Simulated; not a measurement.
# Pt2Ge4Si, PBE: a self-consistent calculation at fixed positions

Program: an electronic-structure code (development build), plane waves with its own PAW datasets. The cell is a crystal's, with a point defect. It was generated, and needn't be a real material.

## Input

Lengths are in Å, energies in eV and positions fractional. Keys for the starting density, mixing and convergence are left out.

```yaml
crystal:
  lattice:
    - [3.626945, -0.015118, -0.033876]
    - [-0.013253, 3.225016, -0.059402]
    - [-0.097806, -0.195634, 10.497903]
  atoms:
    - { symbol: Pt, position: [0.973433, 0.537224, 0.995994] }
    - { symbol: Pt, position: [0.534478, 0.944339, 0.488534] }
    - { symbol: Ge, position: [0.117204, 0.999977, 0.131614] }
    - { symbol: Ge, position: [0.325979, 0.5356, 0.623528] }
    - { symbol: Ge, position: [0.685962, 0.486349, 0.37837] }
    - { symbol: Ge, position: [0.850544, 0.999283, 0.870607] }
    - { symbol: Si, position: [0.199764, 0.510097, 0.259203] }
kpoints:
  mp_grid: { grid: [5, 6, 2], shift: [0.0, 0.0, 0.0] }
magnetization:
  spin_polarized: false
scf:
  occupations: { method: fermi_dirac }
  lower_state_search: "off"
hamiltonian:
  pseudopotentials: { kind: paw }
  xc: pbe
basis:
  ecutwfc: 420
```

## Result

- Free energy: -42850.0596 eV per cell, -6121.4371 eV per atom (its zero depends on the PAW datasets)
- Energy extrapolated to zero smearing: -42850.0078 eV per cell
- Valence electrons: 96
- k-points at the start of the run: 32
- Spin: not polarised

Electrons near each atom are the smooth valence density's integral over a sphere (radii in Å: Pt 1.40, Ge 1.40, Si 1.40). The spheres may overlap, only waves up to 11 Å⁻¹ are summed, and the values aren't ionic charges.

| Atom | Electrons |
|---|---|
| Pt 1 | 18.01 |
| Pt 2 | 18.12 |
| Ge 3 | 14.29 |
| Ge 4 | 13.27 |
| Ge 5 | 14.94 |
| Ge 6 | 13.74 |
| Si 7 | 4.34 |

Long-wave Fourier components of the smooth valence density, as its integral over the cell times exp(-iG·r), in electrons:

| h k l | d, Å | Re | Im |
|---|---|---|---|
| 0 0 1 | 10.491 | -1.12 | -4.43 |
| 0 0 2 | 5.246 | 26.4 | 3.29 |
| 1 0 0 | 3.626 | 5.75 | 5.00 |
| 0 0 3 | 3.497 | -1.59 | -0.12 |
| 1 0 -1 | 3.448 | 39.1 | 1.19 |
| 1 0 1 | 3.408 | 39.9 | -0.87 |
| 0 1 0 | 3.223 | -1.48 | 8.25 |
| 0 1 -1 | 3.114 | 7.66 | -2.34 |
| 0 1 1 | 3.050 | 4.08 | -2.01 |
| 1 0 -2 | 3.010 | 30.8 | 7.38 |
| 1 0 2 | 2.957 | -33.1 | 3.68 |
| 0 1 -2 | 2.793 | -3.50 | 5.50 |
| 0 1 2 | 2.702 | 0.74 | 6.10 |
| 0 0 4 | 2.623 | -16.0 | 4.55 |

This state isn't known to be the ground state.
